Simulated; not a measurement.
# O5K4B2Li2, r2SCAN: a self-consistent calculation at fixed positions

Program: an electronic-structure code (development build), plane waves with its own PAW datasets. The cell is a crystal's, with a point defect. It was generated, and needn't be a real material.

## Input

Lengths are in Å, energies in eV and positions fractional. Keys for the starting density, mixing and convergence are left out.

```yaml
crystal:
  lattice:
    - [4.097829, 2.99923, 0.004038]
    - [4.136279, -3.054625, -0.108531]
    - [1.589826, -0.14299, -7.158295]
  atoms:
    - { symbol: O, position: [0.88233, 0.58926, 0.931619] }
    - { symbol: K, position: [0.999214, 0.99304, 0.009602] }
    - { symbol: B, position: [0.466579, 0.241471, 0.21537] }
    - { symbol: B, position: [0.78094, 0.493217, 0.801962] }
    - { symbol: Li, position: [0.536397, 0.714328, 0.022739] }
    - { symbol: Li, position: [0.252338, 0.465831, 0.982964] }
    - { symbol: K, position: [0.478753, 0.14852, 0.678585] }
    - { symbol: K, position: [0.830615, 0.498273, 0.32055] }
    - { symbol: O, position: [0.507364, 0.617338, 0.798745] }
    - { symbol: O, position: [0.349941, 0.515222, 0.228499] }
    - { symbol: O, position: [0.682812, 0.087534, 0.332826] }
    - { symbol: O, position: [0.929524, 0.341746, 0.667835] }
    - { symbol: K, position: [0.173262, 0.847456, 0.48524] }
kpoints:
  mp_grid: { grid: [4, 4, 3], shift: [0.0, 0.5, 0.0] }
magnetization:
  spin_polarized: false
scf:
  occupations: { method: gaussian, width: 0.0308 }
  lower_state_search: "off"
hamiltonian:
  pseudopotentials: { kind: paw }
  xc: r2scan
basis:
  ecutwfc: 500
```

## Result

- Free energy: -9746.7295 eV per cell, -749.7484 eV per atom (its zero depends on the PAW datasets)
- Energy extrapolated to zero smearing: -9746.7295 eV per cell
- Valence electrons: 78
- k-points at the start of the run: 24
- Spin: not polarised

Electrons near each atom are the smooth valence density's integral over a sphere (radii in Å: O 0.95, K 1.40, B 1.15, Li 1.40). The spheres may overlap, only waves up to 11 Å⁻¹ are summed, and the values aren't ionic charges.

| Atom | Electrons |
|---|---|
| O 1 | 5.94 |
| K 2 | 7.94 |
| B 3 | 4.18 |
| B 4 | 5.56 |
| Li 5 | 4.31 |
| Li 6 | 3.81 |
| K 7 | 7.91 |
| K 8 | 7.97 |
| O 9 | 5.95 |
| O 10 | 5.90 |
| O 11 | 5.81 |
| O 12 | 5.87 |
| K 13 | 7.85 |

Long-wave Fourier components of the smooth valence density, as its integral over the cell times exp(-iG·r), in electrons:

| h k l | d, Å | Re | Im |
|---|---|---|---|
| 0 0 1 | 7.134 | 1.97 | 0.70 |
| 0 1 0 | 4.840 | -9.20 | -0.58 |
| 1 0 0 | 4.819 | 0.55 | 5.67 |
| 0 1 1 | 4.359 | -5.14 | 5.44 |
| 1 0 1 | 4.210 | 2.36 | 0.49 |
| 1 1 0 | 4.008 | 5.71 | -2.23 |
| 1 1 1 | 3.896 | 9.83 | -5.06 |
| 1 0 -1 | 3.807 | 2.57 | 2.19 |
| 0 1 -1 | 3.725 | -6.90 | 6.26 |
| 0 0 2 | 3.567 | -5.27 | 5.61 |
| 1 1 -1 | 3.196 | -10.4 | 4.43 |
| 0 1 2 | 3.133 | 3.16 | 5.61 |
| 1 1 2 | 3.031 | 7.48 | -1.01 |
| 1 0 2 | 3.028 | 6.41 | -4.10 |

This state isn't known to be the ground state.
